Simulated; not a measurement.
# SrRu2Co3, PBEsol: a self-consistent calculation at fixed positions

Program: an electronic-structure code (development build), plane waves with its own PAW datasets. The cell is a known structure type with other elements put in, at an estimated volume. It was generated, and needn't be a real material.

## Input

Lengths are in Å, energies in eV and positions fractional. Keys for the starting density, mixing and convergence are left out.

```yaml
crystal:
  lattice:
    - [2.749956, 4.763061, 0.0]
    - [-2.749956, 4.763061, 0.0]
    - [0.0, 0.0, 3.326835]
  atoms:
    - { symbol: Sr, position: [0.0, 0.0, 0.0] }
    - { symbol: Ru, position: [0.3333, 0.3334, 0.0] }
    - { symbol: Ru, position: [0.6666, 0.6667, 0.0] }
    - { symbol: Co, position: [0.5, 0.5, 0.5] }
    - { symbol: Co, position: [0.5, 0.0, 0.5] }
    - { symbol: Co, position: [0.0, 0.5, 0.5] }
kpoints:
  mp_grid: { grid: [4, 4, 5], shift: [0.0, 0.0, 0.5] }
magnetization:
  spin_polarized: false
scf:
  occupations: { method: fermi_dirac, width: 0.0697 }
  lower_state_search: "off"
hamiltonian:
  pseudopotentials: { kind: paw }
  xc: pbesol
basis:
  ecutwfc: 420
```

## Result

- Free energy: -30400.3431 eV per cell, -5066.7238 eV per atom (its zero depends on the PAW datasets)
- Energy extrapolated to zero smearing: -30400.2344 eV per cell
- Valence electrons: 93
- k-points at the start of the run: 21
- Spin: not polarised

Electrons near each atom are the smooth valence density's integral over a sphere (radii in Å: Sr 1.40, Ru 1.40, Co 1.39). The spheres may overlap, only waves up to 11 Å⁻¹ are summed, and the values aren't ionic charges.

| Atom | Electrons |
|---|---|
| Sr 1 | 8.26 |
| Ru 2 | 15.64 |
| Ru 3 | 15.64 |
| Co 4 | 17.37 |
| Co 5 | 17.36 |
| Co 6 | 17.36 |

Long-wave Fourier components of the smooth valence density, as its integral over the cell times exp(-iG·r), in electrons:

| h k l | d, Å | Re | Im |
|---|---|---|---|
| 0 1 0 | 4.763 | -20.8 | 0.00 |
| 1 0 0 | 4.763 | -20.8 | 0.00 |
| 1 1 0 | 4.763 | -20.8 | 0.00 |
| 0 0 1 | 3.327 | -13.4 | 0.00 |
| 1 -1 0 | 2.750 | 9.70 | 0.01 |
| 1 2 0 | 2.750 | 9.70 | -0.01 |
| 2 1 0 | 2.750 | 9.70 | 0.01 |
| 0 1 1 | 2.727 | 7.30 | 0.00 |
| 0 1 -1 | 2.727 | 7.30 | 0.00 |
| 1 0 1 | 2.727 | 7.30 | 0.00 |
| 1 0 -1 | 2.727 | 7.30 | 0.00 |
| 1 1 1 | 2.727 | 7.31 | 0.00 |
| 1 1 -1 | 2.727 | 7.31 | 0.00 |
| 0 2 0 | 2.381 | 28.7 | 0.00 |

This state isn't known to be the ground state.
